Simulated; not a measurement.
# Pt4In2Sr4, PBEsol: a self-consistent calculation at fixed positions

Program: an electronic-structure code (development build), plane waves with its own PAW datasets. The cell is strained, with displaced atoms. It was generated, and needn't be a real material.

## Input

Lengths are in Å, energies in eV and positions fractional. Keys for the starting density, mixing and convergence are left out.

```yaml
crystal:
  lattice:
    - [5.084137, 2.968649, 0.048151]
    - [5.08434, -2.968996, -0.028531]
    - [1.857976, -0.103561, -8.006906]
  atoms:
    - { symbol: Pt, position: [0.281143, 0.963809, 0.013648] }
    - { symbol: Pt, position: [0.97971, 0.726568, 0.485443] }
    - { symbol: Pt, position: [0.734257, 0.01212, 0.005323] }
    - { symbol: Pt, position: [0.995846, 0.29665, 0.501328] }
    - { symbol: In, position: [0.11325, 0.875083, 0.748529] }
    - { symbol: In, position: [0.869132, 0.136864, 0.249848] }
    - { symbol: Sr, position: [0.473586, 0.232979, 0.641881] }
    - { symbol: Sr, position: [0.788236, 0.487319, 0.87308] }
    - { symbol: Sr, position: [0.511679, 0.776086, 0.344693] }
    - { symbol: Sr, position: [0.226861, 0.477779, 0.149848] }
kpoints:
  mp_grid: { grid: [4, 4, 3], shift: [0.5, 0.0, 0.5] }
magnetization:
  spin_polarized: false
scf:
  occupations: { method: fermi_dirac }
  lower_state_search: "off"
hamiltonian:
  pseudopotentials: { kind: paw }
  xc: pbesol
basis:
  ecutwfc: 420
```

## Result

- Free energy: -74562.3194 eV per cell, -7456.2319 eV per atom (its zero depends on the PAW datasets)
- Energy extrapolated to zero smearing: -74562.2520 eV per cell
- Valence electrons: 138
- k-points at the start of the run: 24
- Spin: not polarised

Electrons near each atom are the smooth valence density's integral over a sphere (radii in Å: Pt 1.40, In 1.40, Sr 1.40). The spheres may overlap, only waves up to 11 Å⁻¹ are summed, and the values aren't ionic charges.

| Atom | Electrons |
|---|---|
| Pt 1 | 16.99 |
| Pt 2 | 17.08 |
| Pt 3 | 17.01 |
| Pt 4 | 17.07 |
| In 5 | 11.60 |
| In 6 | 11.72 |
| Sr 7 | 8.08 |
| Sr 8 | 8.11 |
| Sr 9 | 8.13 |
| Sr 10 | 8.13 |

Long-wave Fourier components of the smooth valence density, as its integral over the cell times exp(-iG·r), in electrons:

| h k l | d, Å | Re | Im |
|---|---|---|---|
| 0 0 1 | 8.008 | 0.78 | -4.65 |
| 1 0 0 | 5.105 | 29.1 | 2.56 |
| 0 1 0 | 5.080 | 25.0 | 0.57 |
| 1 1 0 | 4.955 | 6.16 | 0.06 |
| 1 1 1 | 4.713 | 7.05 | -0.18 |
| 0 1 1 | 4.583 | 22.3 | 0.48 |
| 1 0 1 | 4.500 | -18.7 | -0.18 |
| 1 0 -1 | 4.134 | -26.8 | -1.38 |
| 0 1 -1 | 4.046 | 26.4 | 1.85 |
| 0 0 2 | 4.004 | 29.1 | -1.19 |
| 1 1 -1 | 3.845 | 8.11 | -1.81 |
| 1 1 2 | 3.525 | -5.40 | -0.93 |
| 0 1 2 | 3.378 | -3.84 | -1.46 |
| 1 0 2 | 3.304 | -1.83 | 5.92 |

This state isn't known to be the ground state.
